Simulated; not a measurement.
# Sb2Zn2P4, PBE0: a self-consistent calculation at fixed positions

Program: an electronic-structure code (development build), plane waves with its own PAW datasets. The cell is a known structure type with other elements put in, at an estimated volume. It was generated, and needn't be a real material.

## Input

Lengths are in Å, energies in eV and positions fractional. Keys for the starting density, mixing and convergence are left out.

```yaml
crystal:
  lattice:
    - [0.0, 5.784363, 0.0]
    - [5.784363, 0.0, 0.0]
    - [2.892181, 2.892181, -5.69961]
  atoms:
    - { symbol: Sb, position: [0.5, 0.5, 0.0] }
    - { symbol: Sb, position: [0.25, 0.75, 0.5] }
    - { symbol: Zn, position: [0.0, 0.0, 0.0] }
    - { symbol: Zn, position: [0.75, 0.25, 0.5] }
    - { symbol: P, position: [0.375, 0.389, 0.75] }
    - { symbol: P, position: [0.611, 0.125, 0.25] }
    - { symbol: P, position: [0.875, 0.861, 0.75] }
    - { symbol: P, position: [0.139, 0.625, 0.25] }
kpoints:
  mp_grid: { grid: [2, 2, 2], shift: [0, 0, 0] }
magnetization:
  spin_polarized: false
scf:
  occupations: { method: gaussian, width: 0.2067 }
hamiltonian:
  pseudopotentials: { kind: paw }
  xc: pbe0
basis:
  ecutwfc: 420
```

## Result

The hybrid ran on the mesh above. Its free energy and density were then corrected to a 4×4×3 mesh, by adding the change that a PBE run showed between the two meshes.

- Free energy: -22637.0657 eV per cell, -2829.6332 eV per atom (its zero depends on the PAW datasets)
- Valence electrons: 74
- k-points at the start of the run: 4
- Spin: not polarised

Electrons near each atom are the smooth valence density's integral over a sphere (radii in Å: Sb 1.40, Zn 1.40, P 1.39). The spheres may overlap, only waves up to 11 Å⁻¹ are summed, and the values aren't ionic charges.

| Atom | Electrons |
|---|---|
| Sb 1 | 13.30 |
| Sb 2 | 13.30 |
| Zn 3 | 11.12 |
| Zn 4 | 11.12 |
| P 5 | 4.60 |
| P 6 | 4.60 |
| P 7 | 4.60 |
| P 8 | 4.60 |

Long-wave Fourier components of the smooth valence density, as its integral over the cell times exp(-iG·r), in electrons:

| h k l | d, Å | Re | Im |
|---|---|---|---|
| 0 1 0 | 5.158 | -2.09 | 2.09 |
| 0 1 1 | 5.158 | -2.09 | -2.09 |
| 1 0 0 | 5.158 | -2.09 | -2.09 |
| 1 0 1 | 5.158 | -2.09 | 2.09 |
| 1 1 0 | 3.323 | 36.8 | 8.70 |
| 1 1 2 | 3.323 | 36.8 | -8.71 |
| 1 -1 1 | 3.323 | 36.8 | 8.71 |
| 1 -1 -1 | 3.323 | 36.8 | -8.71 |
| 0 1 2 | 3.176 | -0.22 | 0.22 |
| 0 1 -1 | 3.176 | -0.22 | -0.22 |
| 1 0 2 | 3.176 | -0.22 | -0.22 |
| 1 0 -1 | 3.176 | -0.22 | 0.22 |
| 0 2 1 | 2.892 | 27.2 | 0.00 |
| 2 0 1 | 2.892 | 27.2 | 0.00 |

This state isn't known to be the ground state.
